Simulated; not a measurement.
# V2HoSi2, PBE +U: a self-consistent calculation at fixed positions

Program: an electronic-structure code (development build), plane waves with its own PAW datasets. The cell is a known structure type with other elements put in, then strained and with its atoms displaced. It was generated, and needn't be a real material.

## Input

Lengths are in Å, energies in eV and positions fractional. Keys for the starting density, mixing and convergence are left out.

```yaml
crystal:
  lattice:
    - [0.023279, 4.002671, 0.001429]
    - [4.159677, 0.023279, -0.047663]
    - [2.149132, 2.011246, -4.976793]
  atoms:
    - { symbol: V, position: [0.755573, 0.225731, 0.471976] }
    - { symbol: V, position: [0.213352, 0.780078, 0.523751] }
    - { symbol: Ho, position: [0.967733, 0.031262, 0.001256] }
    - { symbol: Si, position: [0.371722, 0.388393, 0.235478] }
    - { symbol: Si, position: [0.592801, 0.592865, 0.780449] }
kpoints:
  mp_grid: { grid: [5, 5, 4], shift: [0.5, 0.5, 0.5] }
magnetization:
  spin_polarized: true
scf:
  occupations: { method: cold, width: 0.1094 }
hamiltonian:
  pseudopotentials: { kind: paw }
  xc: pbe
  hubbard:
    projectors: all-electron-ortho-atomic
    sites:
      - { species: Ho, l: f, u_eff: 4.32 }
      - { species: V, l: d, u_eff: 1.54 }
basis:
  ecutwfc: 420
```

## Result

- Free energy: -18413.2341 eV per cell, -3682.6468 eV per atom (its zero depends on the PAW datasets)
- Energy extrapolated to zero smearing: -18413.2353 eV per cell
- Valence electrons: 55
- k-points at the start of the run: 50
- Spin: collinear
- Total spin moment of the cell: about 4.2 μB

Electrons near each atom are the smooth valence density's integral over a sphere (radii in Å: V 1.40, Ho 1.40, Si 1.40). The spheres may overlap, only waves up to 11 Å⁻¹ are summed, and the values aren't ionic charges. The spin moments are the program's own, from other spheres that don't overlap.

| Atom | Electrons | Spin moment, μB |
|---|---|---|
| V 1 | 12.48 | 1.35 |
| V 2 | 12.47 | -1.34 |
| Ho 3 | 18.83 | 4.04 |
| Si 4 | 3.97 | -0.01 |
| Si 5 | 3.87 | 0.00 |

Long-wave Fourier components of the smooth valence density, as its integral over the cell times exp(-iG·r), in electrons:

| h k l | d, Å | Re | Im |
|---|---|---|---|
| 0 0 1 | 4.953 | -3.43 | -0.47 |
| 0 1 1 | 3.866 | 6.03 | -3.19 |
| 0 1 0 | 3.803 | 15.5 | -3.29 |
| 1 0 0 | 3.712 | 14.8 | 3.03 |
| 1 0 1 | 3.710 | 12.9 | 2.87 |
| 1 1 1 | 2.900 | -0.78 | -1.26 |
| 1 -1 0 | 2.868 | -1.38 | 3.37 |
| 0 1 2 | 2.615 | 19.9 | -2.50 |
| 0 1 -1 | 2.557 | 12.0 | -2.11 |
| 1 0 -1 | 2.548 | 7.94 | 2.20 |
| 1 0 2 | 2.546 | 9.51 | 1.85 |
| 1 1 2 | 2.520 | 25.2 | 1.32 |
| 1 -1 -1 | 2.500 | 23.5 | 5.91 |
| 1 1 0 | 2.486 | 26.0 | 1.25 |

This state isn't known to be the ground state. An open f shell has many self-consistent states, and a run often ends in a higher one.
